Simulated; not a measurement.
# Be4Ag4LuFe2O4, BLYP: a self-consistent calculation at fixed positions

Program: an electronic-structure code (development build), plane waves with its own PAW datasets. The cell is a stack of two films. It was generated, and needn't be a real material.

## Input

Lengths are in Å, energies in eV and positions fractional. Keys for the starting density, mixing and convergence are left out.

```yaml
crystal:
  lattice:
    - [8.244591, 0.120596, -0.210877]
    - [-0.153068, -3.228881, -0.04198]
    - [-0.200874, 0.119918, 8.455984]
  atoms:
    - { symbol: Be, position: [0.43289, 0.878169, 0.21844] }
    - { symbol: Be, position: [0.391589, 0.408683, 0.496617] }
    - { symbol: Be, position: [0.193091, 0.922659, 0.018149] }
    - { symbol: Be, position: [0.176304, 0.472065, 0.285055] }
    - { symbol: Ag, position: [0.931583, 0.544, 0.082063] }
    - { symbol: Ag, position: [0.917046, 0.125696, 0.343051] }
    - { symbol: Ag, position: [0.678824, 0.219426, 0.155508] }
    - { symbol: Ag, position: [0.638909, 0.821971, 0.420735] }
    - { symbol: Lu, position: [0.539311, 0.146435, 0.77481] }
    - { symbol: Fe, position: [0.183464, 0.514277, 0.85238] }
    - { symbol: Fe, position: [0.91814, 0.877829, 0.701945] }
    - { symbol: O, position: [0.927694, 0.352057, 0.802365] }
    - { symbol: O, position: [0.204318, 0.079384, 0.720609] }
    - { symbol: O, position: [0.442596, 0.633092, 0.889494] }
    - { symbol: O, position: [0.720841, 0.712468, 0.637939] }
kpoints:
  mp_grid: { grid: [3, 6, 2], shift: [0.5, 0.5, 0.5] }
magnetization:
  spin_polarized: false
scf:
  occupations: { method: gaussian, width: 0.1137 }
  lower_state_search: "off"
hamiltonian:
  pseudopotentials: { kind: paw }
  xc: blyp
basis:
  ecutwfc: 420
```

## Result

- Free energy: -56795.8398 eV per cell, -3786.3893 eV per atom (its zero depends on the PAW datasets)
- Energy extrapolated to zero smearing: -56795.8004 eV per cell
- Valence electrons: 165
- k-points at the start of the run: 18
- Spin: not polarised

Electrons near each atom are the smooth valence density's integral over a sphere (radii in Å: Be 1.31, Ag 1.40, Lu 1.40, Fe 1.40, O 0.95). The spheres may overlap, only waves up to 11 Å⁻¹ are summed, and the values aren't ionic charges.

| Atom | Electrons |
|---|---|
| Be 1 | 1.56 |
| Be 2 | 1.38 |
| Be 3 | 2.06 |
| Be 4 | 1.46 |
| Ag 5 | 18.22 |
| Ag 6 | 18.21 |
| Ag 7 | 18.31 |
| Ag 8 | 18.40 |
| Lu 9 | 23.11 |
| Fe 10 | 16.23 |
| Fe 11 | 16.76 |
| O 12 | 5.70 |
| O 13 | 5.57 |
| O 14 | 5.72 |
| O 15 | 5.76 |

Long-wave Fourier components of the smooth valence density, as its integral over the cell times exp(-iG·r), in electrons:

| h k l | d, Å | Re | Im |
|---|---|---|---|
| 0 0 1 | 8.445 | 9.72 | 18.4 |
| 1 0 0 | 8.222 | 8.04 | 41.2 |
| 1 0 -1 | 6.047 | -19.6 | -3.85 |
| 1 0 1 | 5.747 | 32.0 | -24.3 |
| 0 0 2 | 4.223 | -37.9 | 12.1 |
| 2 0 0 | 4.111 | 18.4 | -7.11 |
| 1 0 -2 | 3.836 | -17.4 | 6.21 |
| 2 0 -1 | 3.772 | -0.06 | -8.88 |
| 1 0 2 | 3.681 | 19.0 | -13.7 |
| 2 0 1 | 3.624 | 7.79 | 14.5 |
| 0 1 0 | 3.225 | 9.39 | -9.38 |
| 1 -1 0 | 3.069 | -16.6 | 12.0 |
| 0 1 -1 | 3.043 | -23.8 | -14.9 |
| 2 0 -2 | 3.023 | -19.6 | -8.72 |

This state isn't known to be the ground state.
